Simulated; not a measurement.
# Sc, a composed functional: a self-consistent calculation at fixed positions

Program: an electronic-structure code (development build), plane waves with its own PAW datasets. The cell is a known structure type with other elements put in, then strained and with its atoms displaced. It was generated, and needn't be a real material.

## Input

Lengths are in Å, energies in eV and positions fractional. Keys for the starting density, mixing and convergence are left out.

```yaml
crystal:
  lattice:
    - [-1.793068, 1.763136, 1.728884]
    - [1.728461, -1.74115, 1.642291]
    - [1.818345, 1.766427, -1.706898]
  atoms:
    - { symbol: Sc, position: [0.991971, 0.032838, 0.006114] }
kpoints:
  mp_grid: { grid: [4, 5, 4], shift: [0, 0, 0] }
magnetization:
  spin_polarized: false
scf:
  occupations: { method: fermi_dirac }
hamiltonian:
  pseudopotentials: { kind: paw }
  xc: { exchange: pbe, correlation: pbe, exx: { coeff: 0.062 } }
basis:
  ecutwfc: 420
```

## Result

The hybrid ran on the mesh above. Its free energy and density were then corrected to a 7×7×7 mesh, by adding the change that a PBE run showed between the two meshes.

- Free energy: -2135.6601 eV per cell, -2135.6601 eV per atom (its zero depends on the PAW datasets)
- Valence electrons: 11
- k-points at the start of the run: 42
- Spin: not polarised

Electrons near each atom are the smooth valence density's integral over a sphere (radii in Å: Sc 1.40). The spheres may overlap, only waves up to 11 Å⁻¹ are summed, and the values aren't ionic charges.

| Atom | Electrons |
|---|---|
| Sc 1 | 9.64 |

Long-wave Fourier components of the smooth valence density, as its integral over the cell times exp(-iG·r), in electrons:

| h k l | d, Å | Re | Im |
|---|---|---|---|
| 0 0 1 | 2.519 | 5.31 | -0.20 |
| 1 0 -1 | 2.489 | 5.23 | 0.47 |
| 1 -1 0 | 2.483 | 5.08 | 1.33 |
| 1 0 0 | 2.453 | 5.17 | 0.26 |
| 0 1 -1 | 2.421 | 5.05 | -0.86 |
| 0 1 0 | 2.398 | 4.97 | -1.04 |
| 1 -1 -1 | 1.772 | 3.35 | 1.02 |
| 1 -1 1 | 1.764 | 3.39 | 0.75 |
| 1 1 -1 | 1.685 | 3.16 | -0.37 |
| 1 0 -2 | 1.456 | 2.20 | 0.28 |
| 2 -1 -1 | 1.448 | 2.07 | 0.74 |
| 0 1 -2 | 1.440 | 2.14 | -0.28 |
| 2 -1 0 | 1.439 | 2.06 | 0.65 |
| 1 0 1 | 1.434 | 2.13 | 0.03 |

This state isn't known to be the ground state.
